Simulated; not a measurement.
# TbPd2Si2, revPBE: a self-consistent calculation at fixed positions

Program: an electronic-structure code (development build), plane waves with its own PAW datasets. The cell is strained, with displaced atoms. It was generated, and needn't be a real material.

## Input

Lengths are in Å, energies in eV and positions fractional. Keys for the starting density, mixing and convergence are left out.

```yaml
crystal:
  lattice:
    - [-0.033492, 4.171375, 0.087766]
    - [4.078653, -0.033492, 0.006572]
    - [2.014574, 1.962015, -4.990905]
  atoms:
    - { symbol: Tb, position: [0.046576, 0.032342, 0.981737] }
    - { symbol: Pd, position: [0.790895, 0.24284, 0.501782] }
    - { symbol: Pd, position: [0.152154, 0.745781, 0.509357] }
    - { symbol: Si, position: [0.389317, 0.360042, 0.209386] }
    - { symbol: Si, position: [0.561489, 0.655772, 0.75846] }
kpoints:
  mp_grid: { grid: [5, 5, 4], shift: [0.0, 0.5, 0.0] }
magnetization:
  spin_polarized: false
scf:
  occupations: { method: fermi_dirac }
  lower_state_search: "off"
hamiltonian:
  pseudopotentials: { kind: paw }
  xc: revpbe
basis:
  ecutwfc: 420
```

## Result

- Free energy: -25182.4661 eV per cell, -5036.4932 eV per atom (its zero depends on the PAW datasets)
- Energy extrapolated to zero smearing: -25182.0464 eV per cell
- Valence electrons: 63
- k-points at the start of the run: 51
- Spin: not polarised

Electrons near each atom are the smooth valence density's integral over a sphere (radii in Å: Tb 1.40, Pd 1.40, Si 1.40). The spheres may overlap, only waves up to 11 Å⁻¹ are summed, and the values aren't ionic charges.

| Atom | Electrons |
|---|---|
| Tb 1 | 16.91 |
| Pd 2 | 17.63 |
| Pd 3 | 17.65 |
| Si 4 | 3.60 |
| Si 5 | 3.83 |

Long-wave Fourier components of the smooth valence density, as its integral over the cell times exp(-iG·r), in electrons:

| h k l | d, Å | Re | Im |
|---|---|---|---|
| 0 0 1 | 5.035 | -14.3 | 2.94 |
| 1 0 0 | 3.910 | 21.5 | -2.47 |
| 1 0 1 | 3.795 | 0.32 | -4.62 |
| 0 1 0 | 3.785 | 11.4 | -2.64 |
| 0 1 1 | 3.775 | 9.40 | -1.38 |
| 1 -1 0 | 2.939 | -7.24 | -3.58 |
| 1 1 1 | 2.892 | -8.16 | -7.53 |
| 1 0 -1 | 2.670 | 1.07 | -6.18 |
| 0 1 -1 | 2.596 | 10.9 | -3.34 |
| 0 1 2 | 2.587 | 11.7 | 0.27 |
| 1 -1 -1 | 2.569 | 28.4 | 1.20 |
| 1 0 2 | 2.562 | 18.4 | 0.42 |
| 1 1 0 | 2.543 | 26.8 | -0.91 |
| 0 0 2 | 2.517 | 28.4 | 0.67 |

This state isn't known to be the ground state.
